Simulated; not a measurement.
# BaCu2, a composed functional: a self-consistent calculation at fixed positions

Program: an electronic-structure code (development build), plane waves with its own PAW datasets. The cell is a known structure type with other elements put in, then strained and with its atoms displaced. It was generated, and needn't be a real material.

## Input

Lengths are in Å, energies in eV and positions fractional. Keys for the starting density, mixing and convergence are left out.

```yaml
crystal:
  lattice:
    - [2.326185, 3.776481, 0.021407]
    - [-2.299061, 3.760821, 0.072287]
    - [-0.044721, 0.047546, 3.930701]
  atoms:
    - { symbol: Ba, position: [0.958093, 0.001662, 0.993696], spin: 0.0 }
    - { symbol: Cu, position: [0.327351, 0.442841, 0.535691], spin: 1.0 }
    - { symbol: Cu, position: [0.726363, 0.666718, 0.511241], spin: 1.0 }
kpoints:
  mp_grid: { grid: [3, 3, 3], shift: [0, 0, 0] }
magnetization:
  spin_polarized: true
scf:
  occupations: { method: fermi_dirac, width: 0.0244 }
hamiltonian:
  pseudopotentials: { kind: paw }
  xc:
    exchange: hjs_pbesol
    correlation: pbesol
    exx: { coeff: 0.177, omega: 0.227 }
basis:
  ecutwfc: 420
```

## Result

The hybrid ran on the mesh above. Its free energy and density were then corrected to a 5×5×5 mesh, by adding the change that a PBEsol run showed between the two meshes.

- Free energy: -19072.7280 eV per cell, -6357.5760 eV per atom (its zero depends on the PAW datasets)
- Valence electrons: 48
- k-points at the start of the run: 14
- Spin: collinear, with every site's spin moment under 0.01 μB

Electrons near each atom are the smooth valence density's integral over a sphere (radii in Å: Ba 1.40, Cu 1.40). The spheres may overlap, only waves up to 11 Å⁻¹ are summed, and the values aren't ionic charges.

| Atom | Electrons |
|---|---|
| Ba 1 | 7.43 |
| Cu 2 | 18.51 |
| Cu 3 | 18.54 |

Long-wave Fourier components of the smooth valence density, as its integral over the cell times exp(-iG·r), in electrons:

| h k l | d, Å | Re | Im |
|---|---|---|---|
| 1 0 0 | 3.954 | -4.98 | 3.00 |
| 0 0 1 | 3.929 | -26.8 | 4.95 |
| 0 1 0 | 3.928 | -18.1 | 8.28 |
| 1 1 0 | 3.768 | -5.79 | 7.08 |
| 0 1 1 | 2.824 | 23.3 | -10.8 |
| 1 0 -1 | 2.796 | 9.59 | 0.53 |
| 1 0 1 | 2.778 | 13.1 | -2.47 |
| 1 1 1 | 2.753 | 9.51 | -4.41 |
| 0 1 -1 | 2.735 | 22.3 | -4.03 |
| 1 1 -1 | 2.687 | 14.2 | -3.84 |
| 1 -1 0 | 2.312 | 22.9 | 4.25 |
| 2 1 0 | 2.214 | 20.3 | -14.7 |
| 1 2 0 | 2.200 | 15.6 | -16.0 |
| 1 -1 -1 | 2.013 | -16.6 | -5.63 |

This state isn't known to be the ground state.
